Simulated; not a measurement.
# Cs2Al2S8, revPBE: a self-consistent calculation at fixed positions

Program: an electronic-structure code (development build), plane waves with its own PAW datasets. The cell is a known structure type with other elements put in, at an estimated volume. It was generated, and needn't be a real material.

## Input

Lengths are in Å, energies in eV and positions fractional. Keys for the starting density, mixing and convergence are left out.

```yaml
crystal:
  lattice:
    - [5.50251, 0.0, 0.0]
    - [-2.549861, 6.875834, 0.0]
    - [-1.122614, -2.992409, 8.705465]
  atoms:
    - { symbol: Cs, position: [0.37517, 0.64348, 0.25853] }
    - { symbol: Cs, position: [0.62483, 0.35652, 0.74147] }
    - { symbol: Al, position: [0.2537, 0.0084, 0.0099] }
    - { symbol: Al, position: [0.7463, 0.9916, 0.9901] }
    - { symbol: S, position: [0.0118, 0.0825, 0.8176] }
    - { symbol: S, position: [0.9882, 0.9175, 0.1824] }
    - { symbol: S, position: [0.6742, 0.2811, 0.1364] }
    - { symbol: S, position: [0.3258, 0.7189, 0.8636] }
    - { symbol: S, position: [0.0858, 0.186, 0.3682] }
    - { symbol: S, position: [0.9142, 0.814, 0.6318] }
    - { symbol: S, position: [0.7403, 0.2422, 0.3517] }
    - { symbol: S, position: [0.2597, 0.7578, 0.6483] }
kpoints:
  mp_grid: { grid: [4, 3, 2], shift: [0.5, 0.0, 0.0] }
magnetization:
  spin_polarized: false
scf:
  occupations: { method: cold, width: 0.1042 }
  lower_state_search: "off"
hamiltonian:
  pseudopotentials: { kind: paw }
  xc: revpbe
basis:
  ecutwfc: 420
```

## Result

- Free energy: -19673.4159 eV per cell, -1639.4513 eV per atom (its zero depends on the PAW datasets)
- Energy extrapolated to zero smearing: -19673.4222 eV per cell
- Valence electrons: 72
- k-points at the start of the run: 12
- Spin: not polarised

Electrons near each atom are the smooth valence density's integral over a sphere (radii in Å: Cs 1.40, Al 1.40, S 1.32). The spheres may overlap, only waves up to 11 Å⁻¹ are summed, and the values aren't ionic charges.

| Atom | Electrons |
|---|---|
| Cs 1 | 6.70 |
| Cs 2 | 6.70 |
| Al 3 | 2.28 |
| Al 4 | 2.28 |
| S 5 | 5.52 |
| S 6 | 5.52 |
| S 7 | 5.52 |
| S 8 | 5.52 |
| S 9 | 5.54 |
| S 10 | 5.54 |
| S 11 | 5.54 |
| S 12 | 5.54 |

Long-wave Fourier components of the smooth valence density, as its integral over the cell times exp(-iG·r), in electrons:

| h k l | d, Å | Re | Im |
|---|---|---|---|
| 0 0 1 | 8.706 | 1.76 | 0.00 |
| 0 1 0 | 6.502 | 6.82 | 0.00 |
| 0 1 -1 | 6.279 | 10.9 | 0.00 |
| 1 -1 0 | 5.055 | -1.86 | 0.00 |
| 1 0 0 | 5.016 | 3.70 | 0.00 |
| 1 0 -1 | 4.866 | -5.42 | 0.00 |
| 0 1 1 | 4.549 | -3.69 | 0.00 |
| 1 -1 1 | 4.405 | 5.95 | 0.00 |
| 0 0 2 | 4.353 | -16.7 | 0.00 |
| 1 -1 -1 | 4.340 | -6.97 | 0.00 |
| 0 1 -2 | 4.325 | -5.39 | 0.00 |
| 1 0 1 | 3.964 | -1.06 | 0.00 |
| 1 0 -2 | 3.750 | -2.25 | 0.00 |
| 1 1 -1 | 3.566 | 3.07 | 0.00 |

This state isn't known to be the ground state.
